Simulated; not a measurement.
# CeBi3V, a composed functional: a self-consistent calculation at fixed positions

Program: an electronic-structure code (development build), plane waves with its own PAW datasets. The cell is a known structure type with other elements put in, at an estimated volume. It was generated, and needn't be a real material.

## Input

Lengths are in Å, energies in eV and positions fractional. Keys for the starting density, mixing and convergence are left out.

```yaml
crystal:
  lattice:
    - [5.062303, 0.0, 0.0]
    - [0.0, 5.062303, 0.0]
    - [0.0, 0.0, 5.062303]
  atoms:
    - { symbol: Ce, position: [0.0, 0.0, 0.0] }
    - { symbol: Bi, position: [0.5, 0.5, 0.0] }
    - { symbol: Bi, position: [0.0, 0.5, 0.5] }
    - { symbol: Bi, position: [0.5, 0.0, 0.5] }
    - { symbol: V, position: [0.5, 0.5, 0.5] }
kpoints:
  mp_grid: { grid: [2, 2, 2], shift: [0, 0, 0] }
magnetization:
  spin_polarized: false
scf:
  occupations: { method: fermi_dirac, width: 0.1005 }
hamiltonian:
  pseudopotentials: { kind: paw }
  xc: { exchange: pbesol, correlation: pbesol, exx: { coeff: 0.42 } }
basis:
  ecutwfc: 420
```

## Result

The hybrid ran on the mesh above. Its free energy and density were then corrected to a 4×4×4 mesh, by adding the change that a PBEsol run showed between the two meshes.

- Free energy: -46370.7710 eV per cell, -9274.1542 eV per atom (its zero depends on the PAW datasets)
- Valence electrons: 70
- Spin: not polarised

Electrons near each atom are the smooth valence density's integral over a sphere (radii in Å: Ce 1.40, Bi 1.40, V 1.40). The spheres may overlap, only waves up to 11 Å⁻¹ are summed, and the values aren't ionic charges.

| Atom | Electrons |
|---|---|
| Ce 1 | 9.20 |
| Bi 2 | 13.10 |
| Bi 3 | 13.08 |
| Bi 4 | 13.08 |
| V 5 | 12.79 |

Long-wave Fourier components of the smooth valence density, as its integral over the cell times exp(-iG·r), in electrons:

| h k l | d, Å | Re | Im |
|---|---|---|---|
| 0 0 1 | 5.062 | -14.6 | 0.00 |
| 0 1 0 | 5.062 | -14.6 | 0.00 |
| 1 0 0 | 5.062 | -14.6 | 0.00 |
| 0 1 1 | 3.580 | 5.89 | 0.00 |
| 0 1 -1 | 3.580 | 5.83 | 0.00 |
| 1 0 1 | 3.580 | 5.89 | 0.00 |
| 1 0 -1 | 3.580 | 5.83 | 0.00 |
| 1 1 0 | 3.580 | 5.84 | 0.00 |
| 1 -1 0 | 3.580 | 5.89 | 0.00 |
| 1 1 1 | 2.923 | 19.2 | 0.00 |
| 1 1 -1 | 2.923 | 19.3 | 0.00 |
| 1 -1 1 | 2.923 | 19.2 | 0.00 |
| 1 -1 -1 | 2.923 | 19.2 | 0.00 |
| 0 0 2 | 2.531 | 29.6 | 0.00 |

A later search on this cell and these settings reached a lower state, so the state above isn't the ground state.
